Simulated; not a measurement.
# La2Fe2As2O2, r2SCAN: a self-consistent calculation at fixed positions

Program: an electronic-structure code (development build), plane waves with its own PAW datasets. The cell is strained, with displaced atoms. It was generated, and needn't be a real material.

## Input

Lengths are in Å, energies in eV and positions fractional. Keys for the starting density, mixing and convergence are left out.

```yaml
crystal:
  lattice:
    - [3.933907, -0.027392, -0.007456]
    - [-0.027392, 3.908882, -0.003884]
    - [-0.016151, -0.008413, 8.553715]
  atoms:
    - { symbol: La, position: [0.254125, 0.232503, 0.13508] }
    - { symbol: La, position: [0.739139, 0.743422, 0.86178] }
    - { symbol: Fe, position: [0.74059, 0.249997, 0.498457] }
    - { symbol: Fe, position: [0.26139, 0.745084, 0.50421] }
    - { symbol: As, position: [0.250543, 0.255477, 0.649142] }
    - { symbol: As, position: [0.754427, 0.75099, 0.348429] }
    - { symbol: O, position: [0.756774, 0.25067, 0.00772] }
    - { symbol: O, position: [0.248904, 0.739833, 0.003971] }
kpoints:
  mp_grid: { grid: [5, 5, 2], shift: [0.5, 0.0, 0.0] }
magnetization:
  spin_polarized: true
scf:
  occupations: { method: cold, width: 0.0113 }
hamiltonian:
  pseudopotentials: { kind: paw }
  xc: r2scan
total_charge: 1
basis:
  ecutwfc: 500
```

## Result

- Free energy: -32391.0658 eV per cell, -4048.8832 eV per atom (its zero depends on the PAW datasets)
- Energy extrapolated to zero smearing: -32391.0658 eV per cell
- Valence electrons: 95
- k-points at the start of the run: 26
- Spin: collinear
- Total spin moment of the cell: about 0.0 μB

Electrons near each atom are the smooth valence density's integral over a sphere (radii in Å: La 1.40, Fe 1.40, As 1.40, O 0.95). The spheres may overlap, only waves up to 11 Å⁻¹ are summed, and the values aren't ionic charges. The spin moments are the program's own, from other spheres that don't overlap.

| Atom | Electrons | Spin moment, μB |
|---|---|---|
| La 1 | 8.41 | 0.00 |
| La 2 | 8.30 | 0.00 |
| Fe 3 | 15.82 | -2.65 |
| Fe 4 | 15.83 | 2.66 |
| As 5 | 14.50 | 0.00 |
| As 6 | 14.43 | 0.00 |
| O 7 | 5.80 | 0.01 |
| O 8 | 5.80 | -0.01 |

Long-wave Fourier components of the smooth valence density, as its integral over the cell times exp(-iG·r), in electrons:

| h k l | d, Å | Re | Im |
|---|---|---|---|
| 0 0 1 | 8.554 | -22.9 | -0.20 |
| 0 0 2 | 4.277 | 27.9 | -1.43 |
| 1 0 0 | 3.934 | -1.72 | -0.03 |
| 0 1 0 | 3.909 | -0.69 | -0.01 |
| 1 0 -1 | 3.579 | -9.37 | 0.50 |
| 1 0 1 | 3.569 | 12.2 | -0.47 |
| 0 1 -1 | 3.558 | -9.18 | 1.03 |
| 0 1 1 | 3.552 | 10.1 | -0.90 |
| 1 0 -2 | 2.901 | 25.6 | -0.56 |
| 1 0 2 | 2.890 | -28.1 | -0.26 |
| 0 1 -2 | 2.888 | 25.0 | -0.28 |
| 0 1 2 | 2.882 | -26.1 | -0.58 |
| 0 0 3 | 2.851 | -1.00 | -0.17 |
| 1 -1 0 | 2.792 | -4.11 | 0.60 |

This state isn't known to be the ground state.
